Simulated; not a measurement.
# Ni2Se2, r2SCAN: a self-consistent calculation at fixed positions

Program: an electronic-structure code (development build), plane waves with its own PAW datasets. The cell is a known structure type with other elements put in, at an estimated volume. It was generated, and needn't be a real material.

## Input

Lengths are in Å, energies in eV and positions fractional. Keys for the starting density, mixing and convergence are left out.

```yaml
crystal:
  lattice:
    - [5.28027561, 2.64013781, 2.64013781]
    - [2.64013781, 5.28027561, 2.64013781]
    - [2.64013781, 2.64013781, 5.28027561]
  atoms:
    - { symbol: Ni, position: [0.0, 0.0, 0.0], spin: 2.0 }
    - { symbol: Ni, position: [0.5, 0.5, 0.5], spin: 2.0 }
    - { symbol: Se, position: [0.25, 0.25, 0.25] }
    - { symbol: Se, position: [0.75, 0.75, 0.75] }
kpoints:
  mp_grid: { grid: [6, 6, 6], shift: [0.5, 0.5, 0.5] }
magnetization:
  spin_polarized: true
scf:
  occupations: { method: fermi_dirac, width: 0.0755 }
hamiltonian:
  pseudopotentials: { kind: paw }
  xc: r2scan
basis:
  ecutwfc: 500
```

## Result

- Free energy: -22647.7314 eV per cell, -5661.9329 eV per atom (its zero depends on the PAW datasets)
- Energy extrapolated to zero smearing: -22647.7281 eV per cell
- Valence electrons: 68
- k-points at the start of the run: 108 (the crystal's symmetry wasn't imposed)
- Spin: collinear
- Total spin moment of the cell: about 0.0 μB

Electrons near each atom are the smooth valence density's integral over a sphere (radii in Å: Ni 1.38, Se 1.40). The spheres may overlap, only waves up to 11 Å⁻¹ are summed, and the values aren't ionic charges. The spin moments are the program's own, from other spheres that don't overlap.

| Atom | Electrons | Spin moment, μB |
|---|---|---|
| Ni 1 | 17.21 | -1.30 |
| Ni 2 | 17.21 | 1.30 |
| Se 3 | 15.14 | 0.00 |
| Se 4 | 15.14 | 0.00 |

Long-wave Fourier components of the smooth valence density, as the integral over the cell of the density times exp(-iG·r), in electrons:

| h k l | d, Å | Re | Im |
|---|---|---|---|
| 2 2 2 | 3.049 | 5.21 | 0.00 |
| 1 0 1 | 3.049 | 5.20 | 0.00 |
| 1 1 0 | 3.049 | 5.20 | 0.00 |
| 0 1 1 | 3.049 | 5.20 | 0.00 |
| 2 1 1 | 2.640 | 45.2 | 0.00 |
| 1 1 2 | 2.640 | 45.2 | 0.00 |
| 1 2 1 | 2.640 | 45.2 | 0.00 |
| 3 2 3 | 1.867 | 34.3 | 0.00 |
| 3 3 2 | 1.867 | 34.3 | 0.00 |
| 2 3 3 | 1.867 | 34.3 | 0.00 |
| 0 1 -1 | 1.867 | 34.3 | 0.00 |
| 1 0 -1 | 1.867 | 34.3 | 0.00 |
| 1 -1 0 | 1.867 | 34.3 | 0.00 |
| 4 3 3 | 1.592 | 4.90 | 0.00 |

This state isn't known to be the ground state.
